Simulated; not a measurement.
# PbVO3, HSE06: a self-consistent calculation at fixed positions

Program: an electronic-structure code (development build), plane waves with its own PAW datasets. The cell is a known structure type with other elements put in, at an estimated volume. It was generated, and needn't be a real material.

## Input

Lengths are in Å, energies in eV and positions fractional. Keys for the starting density, mixing and convergence are left out.

```yaml
crystal:
  lattice:
    - [3.88667855, 0.0, 0.0]
    - [0.0, 3.88667855, 0.0]
    - [0.0, 0.0, 3.96436481]
  atoms:
    - { symbol: Pb, position: [0.0, 0.0, 0.0] }
    - { symbol: V, position: [0.5, 0.5, 0.523], spin: 2.0 }
    - { symbol: O, position: [0.5, 0.5, 0.066] }
    - { symbol: O, position: [0.5, 0.0, 0.567] }
    - { symbol: O, position: [0.0, 0.5, 0.567] }
kpoints:
  mp_grid: { grid: [5, 5, 5], shift: [0, 0, 0] }
magnetization:
  spin_polarized: true
scf:
  occupations: { method: fermi_dirac, width: 0.0239 }
hamiltonian:
  pseudopotentials: { kind: paw }
  xc: hse06
basis:
  ecutwfc: 420
```

## Result

- Free energy: -16524.5900 eV per cell, -3304.9180 eV per atom (its zero depends on the PAW datasets)
- Energy extrapolated to zero smearing: -16524.5900 eV per cell
- Valence electrons: 45
- k-points at the start of the run: 18
- Spin: collinear
- Total spin moment of the cell: about 1.0 μB

Electrons near each atom are the smooth valence density's integral over a sphere (radii in Å: Pb 1.40, V 1.40, O 0.95). The spheres may overlap, only waves up to 11 Å⁻¹ are summed, and the values aren't ionic charges. The spin moments are the program's own, from other spheres that don't overlap.

| Atom | Electrons | Spin moment, μB |
|---|---|---|
| Pb 1 | 11.79 | 0.00 |
| V 2 | 13.17 | 0.77 |
| O 3 | 5.73 | -0.05 |
| O 4 | 5.74 | 0.01 |
| O 5 | 5.74 | 0.01 |

Long-wave Fourier components of the smooth valence density, as its integral over the cell times exp(-iG·r), in electrons:

| h k l | d, Å | Re | Im |
|---|---|---|---|
| 0 0 1 | 3.964 | -4.88 | 3.47 |
| 0 1 0 | 3.887 | -5.29 | 0.00 |
| 1 0 0 | 3.887 | -5.29 | 0.00 |
| 0 1 1 | 2.775 | 10.5 | 0.64 |
| 0 1 -1 | 2.775 | 10.6 | -0.62 |
| 1 0 1 | 2.775 | 10.5 | 0.64 |
| 1 0 -1 | 2.775 | 10.6 | -0.62 |
| 1 1 0 | 2.748 | 10.1 | 0.00 |
| 1 -1 0 | 2.748 | 10.1 | 0.00 |
| 1 1 1 | 2.259 | 8.67 | -3.47 |
| 1 1 -1 | 2.259 | 8.60 | 3.46 |
| 1 -1 1 | 2.259 | 8.63 | -3.46 |
| 1 -1 -1 | 2.259 | 8.63 | 3.46 |
| 0 0 2 | 1.982 | 15.7 | -8.37 |

This state isn't known to be the ground state. A hybrid can settle in a wrong state on a partly filled d or f shell, so these values are doubtful.
